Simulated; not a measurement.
# ZnCa2N2, a composed functional: a self-consistent calculation at fixed positions

Program: an electronic-structure code (development build), plane waves with its own PAW datasets. The cell is strained, with displaced atoms. It was generated, and needn't be a real material.

## Input

Lengths are in Å, energies in eV and positions fractional. Keys for the starting density, mixing and convergence are left out.

```yaml
crystal:
  lattice:
    - [0.00643, 3.650233, 0.04485]
    - [3.599215, 0.00643, -0.032908]
    - [1.860945, 1.749118, -6.275969]
  atoms:
    - { symbol: Zn, position: [0.003281, 0.997833, 0.000975] }
    - { symbol: Ca, position: [0.329497, 0.334087, 0.325318] }
    - { symbol: Ca, position: [0.668337, 0.664926, 0.667059] }
    - { symbol: "N", position: [0.150069, 0.150666, 0.712812] }
    - { symbol: "N", position: [0.862405, 0.860665, 0.285376] }
kpoints:
  mp_grid: { grid: [3, 3, 2], shift: [0, 0, 0] }
magnetization:
  spin_polarized: false
scf:
  occupations: { method: cold, width: 0.0159 }
hamiltonian:
  pseudopotentials: { kind: paw }
  xc:
    exchange: hjs_pbesol
    correlation: pbesol
    exx: { coeff: 0.219, omega: 0.267 }
basis:
  ecutwfc: 420
```

## Result

The hybrid ran on the mesh above. Its free energy and density were then corrected to a 5×5×3 mesh, by adding the change that a PBEsol run showed between the two meshes.

- Free energy: -7654.2109 eV per cell, -1530.8422 eV per atom (its zero depends on the PAW datasets)
- Valence electrons: 42
- k-points at the start of the run: 10
- Spin: not polarised

Electrons near each atom are the smooth valence density's integral over a sphere (radii in Å: Zn 1.40, Ca 1.40, N 1.02). The spheres may overlap, only waves up to 11 Å⁻¹ are summed, and the values aren't ionic charges.

| Atom | Electrons |
|---|---|
| Zn 1 | 12.15 |
| Ca 2 | 8.54 |
| Ca 3 | 8.54 |
| N 4 | 4.82 |
| N 5 | 4.85 |

Long-wave Fourier components of the smooth valence density, as the integral over the cell of the density times exp(-iG·r), in electrons:

| h k l | d, Å | Re | Im |
|---|---|---|---|
| 0 0 1 | 6.280 | 0.56 | -0.26 |
| 1 0 0 | 3.528 | 7.94 | -0.42 |
| 1 0 1 | 3.481 | 7.28 | -0.62 |
| 0 1 1 | 3.477 | 7.59 | -0.26 |
| 0 1 0 | 3.443 | 7.52 | -0.06 |
| 0 0 2 | 3.140 | -4.63 | -0.49 |
| 1 0 -1 | 2.785 | 12.7 | -0.03 |
| 0 1 2 | 2.754 | 12.7 | 0.68 |
| 1 0 2 | 2.717 | 12.5 | 0.46 |
| 0 1 -1 | 2.704 | 12.5 | 0.18 |
| 1 1 1 | 2.567 | 23.3 | -0.19 |
| 1 -1 0 | 2.557 | 23.2 | -0.25 |
| 1 -1 -1 | 2.394 | 1.53 | -0.09 |
| 1 1 0 | 2.380 | 1.33 | 0.01 |

This state isn't known to be the ground state.
